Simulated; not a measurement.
# NaZn4As3, r2SCAN: a self-consistent calculation at fixed positions

Program: an electronic-structure code (development build), plane waves with its own PAW datasets. The cell is strained, with displaced atoms. It was generated, and needn't be a real material.

## Input

Lengths are in Å, energies in eV and positions fractional. Keys for the starting density, mixing and convergence are left out.

```yaml
crystal:
  lattice:
    - [2.143538, 3.682721, -0.061532]
    - [-1.999353, 3.599476, -0.081786]
    - [0.005148, -2.644776, 10.83852]
  atoms:
    - { symbol: Na, position: [0.481327, 0.502034, 0.492857] }
    - { symbol: Zn, position: [0.087449, 0.106567, 0.276179] }
    - { symbol: Zn, position: [0.904554, 0.925757, 0.725431] }
    - { symbol: Zn, position: [0.293196, 0.315367, 0.898817] }
    - { symbol: Zn, position: [0.703126, 0.674899, 0.098944] }
    - { symbol: As, position: [0.245891, 0.214906, 0.680159] }
    - { symbol: As, position: [0.759912, 0.765131, 0.323144] }
    - { symbol: As, position: [0.024453, 0.993293, 0.995336] }
kpoints:
  mp_grid: { grid: [5, 5, 2], shift: [0.0, 0.0, 0.5] }
magnetization:
  spin_polarized: false
scf:
  occupations: { method: fermi_dirac }
  lower_state_search: "off"
hamiltonian:
  pseudopotentials: { kind: paw }
  xc: r2scan
basis:
  ecutwfc: 500
```

## Result

- Free energy: -29387.5506 eV per cell, -3673.4438 eV per atom (its zero depends on the PAW datasets)
- Energy extrapolated to zero smearing: -29387.5452 eV per cell
- Valence electrons: 102
- k-points at the start of the run: 25
- Spin: not polarised

Electrons near each atom are the smooth valence density's integral over a sphere (radii in Å: Na 1.40, Zn 1.40, As 1.40). The spheres may overlap, only waves up to 11 Å⁻¹ are summed, and the values aren't ionic charges.

| Atom | Electrons |
|---|---|
| Na 1 | 8.25 |
| Zn 2 | 11.33 |
| Zn 3 | 11.31 |
| Zn 4 | 11.29 |
| Zn 5 | 11.22 |
| As 6 | 14.30 |
| As 7 | 14.32 |
| As 8 | 14.23 |

Long-wave Fourier components of the smooth valence density, as its integral over the cell times exp(-iG·r), in electrons:

| h k l | d, Å | Re | Im |
|---|---|---|---|
| 0 0 1 | 10.784 | 8.26 | 0.33 |
| 0 0 2 | 5.392 | -8.94 | 2.10 |
| 1 0 0 | 3.635 | 15.5 | -2.28 |
| 1 1 -1 | 3.630 | 21.0 | -2.95 |
| 0 0 3 | 3.595 | 28.9 | -0.91 |
| 1 0 -1 | 3.580 | -9.71 | -1.23 |
| 1 1 0 | 3.518 | -9.85 | -2.64 |
| 0 1 0 | 3.506 | 15.0 | -1.00 |
| 0 1 -1 | 3.477 | -11.8 | -2.90 |
| 1 1 -2 | 3.368 | 29.4 | 0.35 |
| 1 0 1 | 3.323 | 30.6 | -0.89 |
| 0 1 1 | 3.207 | 26.4 | 3.24 |
| 1 0 -2 | 3.201 | -14.8 | -2.95 |
| 0 1 -2 | 3.142 | -16.0 | 2.94 |

This state isn't known to be the ground state.
